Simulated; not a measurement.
# O2Pa2Br6, a composed functional: a self-consistent calculation at fixed positions

Program: an electronic-structure code (development build), plane waves with its own PAW datasets. The cell is strained, with displaced atoms. It was generated, and needn't be a real material.

## Input

Lengths are in Å, energies in eV and positions fractional. Keys for the starting density, mixing and convergence are left out.

```yaml
crystal:
  lattice:
    - [-0.022332, 4.074383, 0.071144]
    - [8.460626, -2.085971, 0.077579]
    - [3.630224, -0.178733, -8.308384]
  atoms:
    - { symbol: O, position: [0.733377, 0.454553, 0.576056] }
    - { symbol: O, position: [0.268376, 0.524548, 0.436894] }
    - { symbol: Pa, position: [0.190885, 0.391031, 0.692044] }
    - { symbol: Pa, position: [0.806603, 0.600191, 0.305626] }
    - { symbol: Br, position: [0.341113, 0.66755, 0.743923] }
    - { symbol: Br, position: [0.659059, 0.338965, 0.24437] }
    - { symbol: Br, position: [0.617026, 0.217628, 0.932226] }
    - { symbol: Br, position: [0.392954, 0.778751, 0.080571] }
    - { symbol: Br, position: [0.072359, 0.104931, 0.636046] }
    - { symbol: Br, position: [0.938808, 0.897329, 0.358203] }
kpoints:
  mp_grid: { grid: [3, 2, 1], shift: [0, 0, 0] }
magnetization:
  spin_polarized: false
scf:
  occupations: { method: fermi_dirac }
hamiltonian:
  pseudopotentials: { kind: paw }
  xc:
    exchange: pbe
    correlation: pbe
    exx: { coeff: 0.243, omega: 0.103 }
basis:
  ecutwfc: 420
```

## Result

The hybrid ran on the mesh above. Its free energy and density were then corrected to a 5×3×2 mesh, by adding the change that a PBE run showed between the two meshes.

- Free energy: -45157.5583 eV per cell, -4515.7558 eV per atom (its zero depends on the PAW datasets)
- Valence electrons: 80
- k-points at the start of the run: 4
- Spin: not polarised

Electrons near each atom are the smooth valence density's integral over a sphere (radii in Å: O 0.95, Pa 1.40, Br 1.40). The spheres may overlap, only waves up to 11 Å⁻¹ are summed, and the values aren't ionic charges.

| Atom | Electrons |
|---|---|
| O 1 | 5.78 |
| O 2 | 5.79 |
| Pa 3 | 9.72 |
| Pa 4 | 9.65 |
| Br 5 | 6.18 |
| Br 6 | 6.22 |
| Br 7 | 6.14 |
| Br 8 | 6.15 |
| Br 9 | 6.13 |
| Br 10 | 6.09 |

Long-wave Fourier components of the smooth valence density, as its integral over the cell times exp(-iG·r), in electrons:

| h k l | d, Å | Re | Im |
|---|---|---|---|
| 0 0 1 | 8.352 | -15.2 | -0.15 |
| 0 1 0 | 7.788 | -22.4 | -1.12 |
| 0 1 1 | 7.275 | 25.4 | 0.46 |
| 0 1 -1 | 4.836 | -0.29 | 0.44 |
| 0 1 2 | 4.474 | 0.81 | -0.33 |
| 0 2 1 | 4.210 | -17.3 | -1.84 |
| 0 0 2 | 4.176 | -9.37 | -1.84 |
| 1 0 0 | 3.944 | 0.39 | -0.03 |
| 1 -1 0 | 3.936 | 0.65 | 0.01 |
| 0 2 0 | 3.894 | 3.23 | 1.32 |
| 1 -1 -1 | 3.759 | 2.65 | -0.10 |
| 1 0 1 | 3.656 | 2.91 | 1.11 |
| 0 2 2 | 3.638 | 8.21 | 0.88 |
| 1 0 -1 | 3.482 | -21.9 | 0.73 |

This state isn't known to be the ground state.
